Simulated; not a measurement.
# Sn2Pd4Sc2, PBE: a self-consistent calculation at fixed positions

Program: an electronic-structure code (development build), plane waves with its own PAW datasets. The cell is strained, with displaced atoms. It was generated, and needn't be a real material.

## Input

Lengths are in Å, energies in eV and positions fractional. Keys for the starting density, mixing and convergence are left out.

```yaml
crystal:
  lattice:
    - [-3.118746, 6.410074, 3.294463]
    - [3.152157, 0.02506, 3.277754]
    - [3.147884, 3.204939, 0.029334]
  atoms:
    - { symbol: Sn, position: [0.251564, 0.714657, 0.537176] }
    - { symbol: Sn, position: [0.751542, 0.259515, 0.486088] }
    - { symbol: Pd, position: [0.12364, 0.392542, 0.239814] }
    - { symbol: Pd, position: [0.62464, 0.912821, 0.229813] }
    - { symbol: Pd, position: [0.374153, 0.128494, 0.74754] }
    - { symbol: Pd, position: [0.878937, 0.633428, 0.732424] }
    - { symbol: Sc, position: [0.01021, 0.980494, 0.005252] }
    - { symbol: Sc, position: [0.51092, 0.518243, 0.986891] }
kpoints:
  mp_grid: { grid: [3, 5, 5], shift: [0.5, 0.0, 0.0] }
magnetization:
  spin_polarized: false
scf:
  occupations: { method: fermi_dirac }
  lower_state_search: "off"
hamiltonian:
  pseudopotentials: { kind: paw }
  xc: pbe
basis:
  ecutwfc: 420
```

## Result

- Free energy: -44217.6136 eV per cell, -5527.2017 eV per atom (its zero depends on the PAW datasets)
- Energy extrapolated to zero smearing: -44217.5448 eV per cell
- Valence electrons: 122
- k-points at the start of the run: 38
- Spin: not polarised

Electrons near each atom are the smooth valence density's integral over a sphere (radii in Å: Sn 1.40, Pd 1.40, Sc 1.40). The spheres may overlap, only waves up to 11 Å⁻¹ are summed, and the values aren't ionic charges.

| Atom | Electrons |
|---|---|
| Sn 1 | 12.52 |
| Sn 2 | 12.48 |
| Pd 3 | 17.52 |
| Pd 4 | 17.49 |
| Pd 5 | 17.50 |
| Pd 6 | 17.49 |
| Sc 7 | 9.77 |
| Sc 8 | 9.75 |

Long-wave Fourier components of the smooth valence density, as the integral over the cell of the density times exp(-iG·r), in electrons:

| h k l | d, Å | Re | Im |
|---|---|---|---|
| 1 0 0 | 7.395 | 0.42 | -0.24 |
| 0 1 0 | 3.911 | -1.46 | 0.46 |
| 1 0 1 | 3.848 | 1.91 | -1.28 |
| 0 1 1 | 3.823 | -0.45 | -0.26 |
| 1 1 1 | 3.724 | -1.95 | -0.61 |
| 2 0 0 | 3.698 | -3.62 | -1.61 |
| 1 -1 0 | 3.686 | -8.20 | 0.19 |
| 0 0 1 | 3.679 | -3.14 | 1.78 |
| 1 1 0 | 3.267 | -18.6 | 5.77 |
| 2 0 1 | 3.199 | -18.7 | -6.74 |
| 1 -1 -1 | 3.142 | -18.3 | -2.75 |
| 2 1 1 | 2.983 | -0.15 | 1.52 |
| 1 0 -1 | 2.926 | -4.06 | 0.25 |
| 2 -1 0 | 2.906 | 2.87 | -2.60 |

This state isn't known to be the ground state.
